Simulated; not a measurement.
# Sb2Te4Ni4In, PBE: a self-consistent calculation at fixed positions

Program: an electronic-structure code (development build), plane waves with its own PAW datasets. The cell is a crystal's, with a point defect. It was generated, and needn't be a real material.

## Input

Lengths are in Å, energies in eV and positions fractional. Keys for the starting density, mixing and convergence are left out.

```yaml
crystal:
  lattice:
    - [4.021431, -0.112461, -0.064028]
    - [-2.10811, 3.509148, 0.069921]
    - [-0.256473, 0.175331, 16.230129]
  atoms:
    - { symbol: Sb, position: [0.302819, 0.627867, 0.252872] }
    - { symbol: Sb, position: [0.662498, 0.31848, 0.756333] }
    - { symbol: Te, position: [0.340455, 0.645727, 0.586788] }
    - { symbol: Te, position: [0.663005, 0.358588, 0.088717] }
    - { symbol: Te, position: [0.37921, 0.647507, 0.90565] }
    - { symbol: Te, position: [0.664143, 0.348492, 0.404499] }
    - { symbol: Ni, position: [0.042298, 0.015637, 0.165897] }
    - { symbol: Ni, position: [0.026896, 0.015123, 0.665106] }
    - { symbol: Ni, position: [0.967854, 0.984351, 0.340636] }
    - { symbol: Ni, position: [0.036016, 0.021384, 0.837967] }
    - { symbol: In, position: [0.127999, 0.978478, 0.478673] }
kpoints:
  mp_grid: { grid: [5, 5, 2], shift: [0.5, 0.5, 0.0] }
magnetization:
  spin_polarized: false
scf:
  occupations: { method: fermi_dirac }
  lower_state_search: "off"
hamiltonian:
  pseudopotentials: { kind: paw }
  xc: pbe
basis:
  ecutwfc: 420
```

## Result

- Free energy: -69842.2857 eV per cell, -6349.2987 eV per atom (its zero depends on the PAW datasets)
- Energy extrapolated to zero smearing: -69842.1885 eV per cell
- Valence electrons: 179
- k-points at the start of the run: 26
- Spin: not polarised

Electrons near each atom are the smooth valence density's integral over a sphere (radii in Å: Sb 1.40, Te 1.40, Ni 1.38, In 1.40). The spheres may overlap, only waves up to 11 Å⁻¹ are summed, and the values aren't ionic charges.

| Atom | Electrons |
|---|---|
| Sb 1 | 13.13 |
| Sb 2 | 13.11 |
| Te 3 | 14.30 |
| Te 4 | 14.06 |
| Te 5 | 14.13 |
| Te 6 | 14.73 |
| Ni 7 | 17.68 |
| Ni 8 | 17.66 |
| Ni 9 | 18.10 |
| Ni 10 | 17.85 |
| In 11 | 12.25 |

Long-wave Fourier components of the smooth valence density, as its integral over the cell times exp(-iG·r), in electrons:

| h k l | d, Å | Re | Im |
|---|---|---|---|
| 0 0 1 | 16.221 | -12.6 | -1.84 |
| 0 0 2 | 8.111 | -23.7 | 6.71 |
| 0 0 3 | 5.407 | -10.9 | -4.54 |
| 0 0 4 | 4.055 | -36.2 | 1.62 |
| 1 -1 0 | 3.557 | 40.4 | -8.87 |
| 1 -1 -1 | 3.502 | 1.51 | 3.60 |
| 0 1 0 | 3.448 | 29.8 | -4.05 |
| 1 -1 1 | 3.447 | -7.20 | 4.09 |
| 1 0 0 | 3.389 | 30.0 | -11.6 |
| 0 1 1 | 3.387 | -7.92 | -1.67 |
| 0 1 -1 | 3.359 | -9.65 | -5.05 |
| 1 0 -1 | 3.328 | -11.7 | 7.67 |
| 1 0 1 | 3.307 | -3.89 | 0.55 |
| 1 -1 -2 | 3.304 | -14.9 | -7.55 |

This state isn't known to be the ground state.
